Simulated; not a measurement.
# SrAs2Cu4, a composed functional: a self-consistent calculation at fixed positions

Program: an electronic-structure code (development build), plane waves with its own PAW datasets. The cell is strained, with displaced atoms. It was generated, and needn't be a real material.

## Input

Lengths are in Å, energies in eV and positions fractional. Keys for the starting density, mixing and convergence are left out.

```yaml
crystal:
  lattice:
    - [2.148368, 3.68484, -0.010096]
    - [-2.029852, 3.616415, 0.020065]
    - [-0.095604, -2.423046, 7.734923]
  atoms:
    - { symbol: Sr, position: [0.000142, 0.985447, 0.995932] }
    - { symbol: As, position: [0.234607, 0.24704, 0.7368] }
    - { symbol: As, position: [0.746491, 0.762853, 0.254745] }
    - { symbol: Cu, position: [0.142579, 0.137202, 0.421895] }
    - { symbol: Cu, position: [0.850031, 0.854024, 0.563095] }
    - { symbol: Cu, position: [0.454867, 0.42311, 0.325282] }
    - { symbol: Cu, position: [0.558159, 0.561119, 0.675782] }
kpoints:
  mp_grid: { grid: [5, 5, 3], shift: [0.0, 0.5, 0.0] }
magnetization:
  spin_polarized: false
scf:
  occupations: { method: fermi_dirac }
  lower_state_search: "off"
hamiltonian:
  pseudopotentials: { kind: paw }
  xc: { exchange: { rpbe: 0.66, pbe: 0.34 }, correlation: lyp }
basis:
  ecutwfc: 420
```

## Result

- Free energy: -39785.1606 eV per cell, -5683.5944 eV per atom (its zero depends on the PAW datasets)
- Energy extrapolated to zero smearing: -39785.1399 eV per cell
- Valence electrons: 116
- k-points at the start of the run: 38
- Spin: not polarised

Electrons near each atom are the smooth valence density's integral over a sphere (radii in Å: Sr 1.40, As 1.40, Cu 1.40). The spheres may overlap, only waves up to 11 Å⁻¹ are summed, and the values aren't ionic charges.

| Atom | Electrons |
|---|---|
| Sr 1 | 8.07 |
| As 2 | 14.33 |
| As 3 | 14.36 |
| Cu 4 | 18.75 |
| Cu 5 | 18.74 |
| Cu 6 | 18.77 |
| Cu 7 | 18.76 |

Long-wave Fourier components of the smooth valence density, as its integral over the cell times exp(-iG·r), in electrons:

| h k l | d, Å | Re | Im |
|---|---|---|---|
| 0 0 1 | 7.738 | -42.1 | -1.31 |
| 0 0 2 | 3.869 | -16.0 | 1.12 |
| 1 0 0 | 3.625 | -4.24 | 1.71 |
| 1 1 -1 | 3.603 | -4.88 | 0.08 |
| 0 1 0 | 3.541 | -2.03 | -0.39 |
| 1 0 -1 | 3.517 | -0.98 | -1.55 |
| 1 1 0 | 3.484 | -1.40 | -0.31 |
| 0 1 -1 | 3.403 | 0.40 | 3.04 |
| 1 0 1 | 3.090 | 3.29 | -0.16 |
| 1 1 -2 | 3.085 | 2.45 | 0.90 |
| 0 1 1 | 3.063 | -0.37 | -1.47 |
| 1 0 -2 | 2.898 | 7.84 | -0.05 |
| 1 1 1 | 2.873 | 9.42 | 0.13 |
| 0 1 -2 | 2.813 | 5.20 | 0.79 |

This state isn't known to be the ground state.
